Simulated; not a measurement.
# BrSc2Ga, PBE: a self-consistent calculation at fixed positions

Program: an electronic-structure code (development build), plane waves with its own PAW datasets. The cell is a known structure type with other elements put in, then strained and with its atoms displaced. It was generated, and needn't be a real material.

## Input

Lengths are in Å, energies in eV and positions fractional. Keys for the starting density, mixing and convergence are left out.

```yaml
crystal:
  lattice:
    - [-7.8e-05, 3.695954, 3.695778]
    - [3.695868, -0.000245, 3.695945]
    - [3.69557, 3.695823, 5.3e-05]
  atoms:
    - { symbol: Br, position: [0.512618, 0.527256, 0.464856] }
    - { symbol: Sc, position: [0.344043, 0.107134, 0.335218] }
    - { symbol: Sc, position: [0.727409, 0.760458, 0.719976] }
    - { symbol: Ga, position: [0.082089, 0.932433, 0.958088] }
kpoints:
  mp_grid: { grid: [4, 4, 4], shift: [0.0, 0.0, 0.0] }
magnetization:
  spin_polarized: false
scf:
  occupations: { method: fermi_dirac }
  lower_state_search: "off"
hamiltonian:
  pseudopotentials: { kind: paw }
  xc: pbe
basis:
  ecutwfc: 420
```

## Result

- Free energy: -10838.5123 eV per cell, -2709.6281 eV per atom (its zero depends on the PAW datasets)
- Energy extrapolated to zero smearing: -10838.4589 eV per cell
- Valence electrons: 42
- k-points at the start of the run: 36
- Spin: not polarised

Electrons near each atom are the smooth valence density's integral over a sphere (radii in Å: Br 1.40, Sc 1.40, Ga 1.40). The spheres may overlap, only waves up to 11 Å⁻¹ are summed, and the values aren't ionic charges.

| Atom | Electrons |
|---|---|
| Br 1 | 6.11 |
| Sc 2 | 9.53 |
| Sc 3 | 9.40 |
| Ga 4 | 11.93 |

Long-wave Fourier components of the smooth valence density, as its integral over the cell times exp(-iG·r), in electrons:

| h k l | d, Å | Re | Im |
|---|---|---|---|
| 0 1 0 | 4.268 | 12.3 | 8.22 |
| 1 0 0 | 4.268 | -0.78 | -3.67 |
| 1 1 1 | 4.268 | 10.1 | 2.08 |
| 0 0 1 | 4.267 | 0.34 | 2.82 |
| 1 0 1 | 3.696 | 3.71 | 2.23 |
| 1 1 0 | 3.696 | -0.46 | -4.73 |
| 0 1 1 | 3.696 | -2.47 | 3.12 |
| 1 -1 0 | 2.614 | 12.8 | -10.9 |
| 0 1 -1 | 2.614 | 16.2 | 4.52 |
| 1 2 1 | 2.613 | 18.9 | 8.91 |
| 2 1 1 | 2.613 | 18.7 | -4.93 |
| 1 1 2 | 2.613 | 18.6 | 2.52 |
| 1 0 -1 | 2.613 | 18.9 | -7.00 |
| 1 -1 1 | 2.229 | -1.40 | 1.36 |

This state isn't known to be the ground state.
